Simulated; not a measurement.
# GaFe3N, PBEsol: a self-consistent calculation at fixed positions

Program: an electronic-structure code (development build), plane waves with its own PAW datasets. The cell is a known structure type with other elements put in, then strained and with its atoms displaced. It was generated, and needn't be a real material.

## Input

Lengths are in Å, energies in eV and positions fractional. Keys for the starting density, mixing and convergence are left out.

```yaml
crystal:
  lattice:
    - [3.794432, -0.017379, -0.096535]
    - [-0.017379, 3.785583, 0.011854]
    - [-0.096535, 0.011854, 3.910991]
  atoms:
    - { symbol: Ga, position: [0.035372, 0.985598, 0.018157] }
    - { symbol: Fe, position: [0.008339, 0.472818, 0.482146], spin: 4, spin_axis: [-0.02468, 0.00303, 0.99969] }
    - { symbol: Fe, position: [0.476196, 0.998754, 0.472108], spin: -4, spin_axis: [-0.02468, 0.00303, 0.99969] }
    - { symbol: Fe, position: [0.527509, 0.468474, 0.028036], spin: 4, spin_axis: [-0.02468, 0.00303, 0.99969] }
    - { symbol: "N", position: [0.489388, 0.459504, 0.518884] }
kpoints:
  mp_grid: { grid: [5, 5, 5], shift: [0.0, 0.0, 0.5] }
magnetization:
  noncollinear: true
  spin_orbit: false
scf:
  occupations: { method: fermi_dirac }
hamiltonian:
  pseudopotentials: { kind: paw }
  xc: pbesol
basis:
  ecutwfc: 420
```

## Result

- Free energy: -17468.9479 eV per cell, -3493.7896 eV per atom (its zero depends on the PAW datasets)
- Energy extrapolated to zero smearing: -17468.8745 eV per cell
- Valence electrons: 66
- k-points at the start of the run: 63
- Spin: spinor wavefunctions
- Total spin moment of the cell: about (-0.1, 0.0, 2.3) μB

Electrons near each atom are the smooth valence density's integral over a sphere (radii in Å: Ga 1.40, Fe 1.40, N 1.02). The spheres may overlap, only waves up to 11 Å⁻¹ are summed, and the values aren't ionic charges. The spin moments are the program's own, under a smooth weight round each atom that overlaps its neighbours', so an atom can show some of a neighbour's spin and they needn't add up to the total.

| Atom | Electrons | Spin moment (x, y, z), μB |
|---|---|---|
| Ga 1 | 12.25 | 0.00, 0.00, -0.03 |
| Fe 2 | 16.36 | -0.04, 0.01, 1.61 |
| Fe 3 | 16.48 | 0.03, 0.00, -1.12 |
| Fe 4 | 16.17 | -0.04, 0.01, 1.77 |
| N 5 | 5.23 | 0.00, 0.00, 0.13 |

Long-wave Fourier components of the smooth valence density, as its integral over the cell times exp(-iG·r), in electrons:

| h k l | d, Å | Re | Im |
|---|---|---|---|
| 0 0 1 | 3.907 | -6.50 | -6.76 |
| 1 0 0 | 3.791 | -6.36 | -2.90 |
| 0 1 0 | 3.785 | -5.91 | -4.68 |
| 1 0 -1 | 2.791 | 0.89 | 1.14 |
| 0 1 1 | 2.727 | 0.50 | 1.03 |
| 0 1 -1 | 2.711 | 1.28 | 1.37 |
| 1 -1 0 | 2.691 | -0.06 | -6.25 |
| 1 1 0 | 2.667 | 0.73 | -2.83 |
| 1 0 1 | 2.655 | 0.40 | 3.46 |
| 1 -1 -1 | 2.258 | 32.3 | -6.53 |
| 1 1 -1 | 2.235 | 32.9 | 0.54 |
| 1 -1 1 | 2.176 | 29.8 | -5.21 |
| 1 1 1 | 2.171 | 31.1 | 1.37 |
| 0 0 2 | 1.954 | 31.8 | -0.27 |

A later search on this cell and these settings reached a state 8.0 meV per atom lower, so the state above isn't the ground state.
